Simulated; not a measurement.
# Te2Au2CsRb, PBE: a self-consistent calculation at fixed positions

Program: an electronic-structure code (development build), plane waves with its own PAW datasets. The cell is a crystal's, with a point defect. It was generated, and needn't be a real material.

## Input

Lengths are in Å, energies in eV and positions fractional. Keys for the starting density, mixing and convergence are left out.

```yaml
crystal:
  lattice:
    - [5.978427, -0.054324, 0.026643]
    - [-0.046472, 4.961948, -0.080432]
    - [0.032339, -0.114122, 7.223487]
  atoms:
    - { symbol: Te, position: [0.308494, 0.978806, 0.256396] }
    - { symbol: Te, position: [0.758959, 0.020374, 0.734529] }
    - { symbol: Au, position: [0.9797, 0.986086, 0.051397] }
    - { symbol: Au, position: [0.476128, 0.028102, 0.984584] }
    - { symbol: Cs, position: [0.21421, 0.424064, 0.718284] }
    - { symbol: Rb, position: [0.806319, 0.581701, 0.273062] }
kpoints:
  mp_grid: { grid: [3, 4, 3], shift: [0.0, 0.5, 0.5] }
magnetization:
  spin_polarized: false
scf:
  occupations: { method: fermi_dirac }
  lower_state_search: "off"
hamiltonian:
  pseudopotentials: { kind: paw }
  xc: pbe
basis:
  ecutwfc: 420
```

## Result

- Free energy: -49198.0943 eV per cell, -8199.6824 eV per atom (its zero depends on the PAW datasets)
- Energy extrapolated to zero smearing: -49198.0935 eV per cell
- Valence electrons: 88
- k-points at the start of the run: 18
- Spin: not polarised

Electrons near each atom are the smooth valence density's integral over a sphere (radii in Å: Te 1.40, Au 1.40, Cs 1.40, Rb 1.40). The spheres may overlap, only waves up to 11 Å⁻¹ are summed, and the values aren't ionic charges.

| Atom | Electrons |
|---|---|
| Te 1 | 14.61 |
| Te 2 | 14.30 |
| Au 3 | 18.01 |
| Au 4 | 18.31 |
| Cs 5 | 6.72 |
| Rb 6 | 7.51 |

Long-wave Fourier components of the smooth valence density, as its integral over the cell times exp(-iG·r), in electrons:

| h k l | d, Å | Re | Im |
|---|---|---|---|
| 0 0 1 | 7.221 | 29.3 | -4.30 |
| 1 0 0 | 5.978 | -0.22 | 0.79 |
| 0 1 0 | 4.959 | 46.0 | -0.81 |
| 1 0 1 | 4.624 | -13.6 | -3.00 |
| 1 0 -1 | 4.585 | 11.4 | 1.06 |
| 0 1 -1 | 4.150 | 19.3 | 1.37 |
| 0 1 1 | 4.029 | 36.1 | -3.69 |
| 1 -1 0 | 3.852 | -3.46 | -3.57 |
| 1 1 0 | 3.783 | -7.66 | 3.32 |
| 0 0 2 | 3.610 | -6.36 | -6.94 |
| 1 -1 1 | 3.442 | -27.3 | -5.29 |
| 1 1 -1 | 3.377 | 25.1 | 1.99 |
| 1 -1 -1 | 3.356 | 26.8 | -3.37 |
| 1 1 1 | 3.325 | -24.7 | 2.53 |

This state isn't known to be the ground state.
